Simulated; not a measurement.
# GaNi2Mn, a composed functional: a self-consistent calculation at fixed positions

Program: an electronic-structure code (development build), plane waves with its own PAW datasets. The cell is a known structure type with other elements put in, then strained and with its atoms displaced. It was generated, and needn't be a real material.

## Input

Lengths are in Å, energies in eV and positions fractional. Keys for the starting density, mixing and convergence are left out.

```yaml
crystal:
  lattice:
    - [-0.015423, 2.915687, 2.910283]
    - [2.88865, 0.000604, 2.894256]
    - [2.89827, 2.90928, -0.009016]
  atoms:
    - { symbol: Ga, position: [0.010061, 0.972924, 0.976191] }
    - { symbol: Ni, position: [0.246737, 0.224117, 0.271232] }
    - { symbol: Ni, position: [0.73198, 0.674831, 0.823356] }
    - { symbol: Mn, position: [0.458403, 0.489195, 0.514752] }
kpoints:
  mp_grid: { grid: [5, 5, 5], shift: [0.5, 0.5, 0.0] }
magnetization:
  spin_polarized: false
scf:
  occupations: { method: fermi_dirac }
  lower_state_search: "off"
hamiltonian:
  pseudopotentials: { kind: paw }
  xc: { exchange: { pbe: 0.12, slater: 0.88 }, correlation: pbesol }
basis:
  ecutwfc: 420
```

## Result

- Free energy: -19040.0652 eV per cell, -4760.0163 eV per atom (its zero depends on the PAW datasets)
- Energy extrapolated to zero smearing: -19039.9213 eV per cell
- Valence electrons: 64
- k-points at the start of the run: 63
- Spin: not polarised

Electrons near each atom are the smooth valence density's integral over a sphere (radii in Å: Ga 1.40, Ni 1.38, Mn 1.40). The spheres may overlap, only waves up to 11 Å⁻¹ are summed, and the values aren't ionic charges.

| Atom | Electrons |
|---|---|
| Ga 1 | 12.38 |
| Ni 2 | 17.83 |
| Ni 3 | 17.86 |
| Mn 4 | 14.62 |

Long-wave Fourier components of the smooth valence density, as its integral over the cell times exp(-iG·r), in electrons:

| h k l | d, Å | Re | Im |
|---|---|---|---|
| 1 0 0 | 3.371 | -2.42 | -3.58 |
| 0 0 1 | 3.361 | 2.95 | 1.10 |
| 1 1 1 | 3.347 | -0.39 | -0.06 |
| 0 1 0 | 3.346 | -5.76 | -0.50 |
| 1 0 1 | 2.912 | -6.99 | 8.62 |
| 1 1 0 | 2.907 | -5.82 | -5.62 |
| 0 1 1 | 2.901 | -8.14 | 2.01 |
| 1 0 -1 | 2.062 | 33.6 | 8.60 |
| 2 1 1 | 2.060 | 34.7 | 8.27 |
| 1 -1 0 | 2.057 | 34.9 | -5.42 |
| 0 1 -1 | 2.055 | 31.1 | 13.0 |
| 1 1 2 | 2.053 | 34.7 | -0.54 |
| 1 2 1 | 2.045 | 32.8 | 13.4 |
| 2 0 1 | 1.759 | -0.94 | -2.33 |

This state isn't known to be the ground state.
